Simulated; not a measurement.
# Ge2Zr2S4KHo, PBE +U: a self-consistent calculation at fixed positions

Program: an electronic-structure code (development build), plane waves with its own PAW datasets. The cell is a stack of two films. It was generated, and needn't be a real material.

## Input

Lengths are in Å, energies in eV and positions fractional. Keys for the starting density, mixing and convergence are left out.

```yaml
crystal:
  lattice:
    - [8.351219, -0.079902, 0.117705]
    - [-0.03646, 3.722744, 0.070195]
    - [0.104419, 0.13647, 7.189414]
  atoms:
    - { symbol: Ge, position: [0.178738, 0.214547, 0.105991] }
    - { symbol: Ge, position: [0.183378, 0.698313, 0.339568] }
    - { symbol: Zr, position: [0.444757, 0.212035, 0.330642] }
    - { symbol: Zr, position: [0.915232, 0.717083, 0.110128] }
    - { symbol: S, position: [0.798785, 0.232113, 0.329257] }
    - { symbol: S, position: [0.557478, 0.721925, 0.10472] }
    - { symbol: K, position: [0.874337, 0.173548, 0.732035] }
    - { symbol: Ho, position: [0.37646, 0.193119, 0.735695] }
    - { symbol: S, position: [0.160227, 0.690069, 0.713991] }
    - { symbol: S, position: [0.582856, 0.678837, 0.767915] }
kpoints:
  mp_grid: { grid: [2, 5, 3], shift: [0.0, 0.0, 0.0] }
magnetization:
  spin_polarized: false
scf:
  occupations: { method: methfessel_paxton, width: 0.0273 }
hamiltonian:
  pseudopotentials: { kind: paw }
  xc: pbe
  hubbard:
    projectors: all-electron-ortho-atomic
    sites: [{ species: Ho, l: f, u_eff: 5.92 }]
basis:
  ecutwfc: 420
```

## Result

- Free energy: -33424.1322 eV per cell, -3342.4132 eV per atom (its zero depends on the PAW datasets)
- Energy extrapolated to zero smearing: -33424.1321 eV per cell
- Valence electrons: 106
- k-points at the start of the run: 16
- Spin: not polarised

Electrons near each atom are the smooth valence density's integral over a sphere (radii in Å: Ge 1.40, Zr 1.40, S 1.32, K 1.40, Ho 1.40). The spheres may overlap, only waves up to 11 Å⁻¹ are summed, and the values aren't ionic charges.

| Atom | Electrons |
|---|---|
| Ge 1 | 13.08 |
| Ge 2 | 13.04 |
| Zr 3 | 9.98 |
| Zr 4 | 9.93 |
| S 5 | 5.32 |
| S 6 | 5.32 |
| K 7 | 7.92 |
| Ho 8 | 19.13 |
| S 9 | 5.38 |
| S 10 | 5.42 |

Eigenvalues of the Hubbard occupation matrices (for one spin):

- Ho 8 4f: 0.03 0.18 1.00 1.00 1.00 1.00 1.00

Long-wave Fourier components of the smooth valence density, as its integral over the cell times exp(-iG·r), in electrons:

| h k l | d, Å | Re | Im |
|---|---|---|---|
| 1 0 0 | 8.347 | -3.20 | -24.9 |
| 0 0 1 | 7.183 | 4.58 | -5.31 |
| 1 0 1 | 5.525 | 5.18 | -9.60 |
| 1 0 -1 | 5.368 | 9.36 | 15.9 |
| 2 0 0 | 4.174 | -4.36 | 9.99 |
| 0 1 0 | 3.720 | 4.18 | -13.5 |
| 2 0 1 | 3.655 | -15.6 | 0.26 |
| 0 0 2 | 3.592 | -32.9 | -7.09 |
| 2 0 -1 | 3.564 | 20.6 | -8.81 |
| 1 -1 0 | 3.424 | 5.11 | -14.4 |
| 1 1 0 | 3.373 | -12.3 | 11.2 |
| 0 1 1 | 3.356 | 13.0 | 6.26 |
| 1 0 2 | 3.335 | 10.7 | 1.22 |
| 1 0 -2 | 3.265 | 8.94 | 17.2 |

This state isn't known to be the ground state.
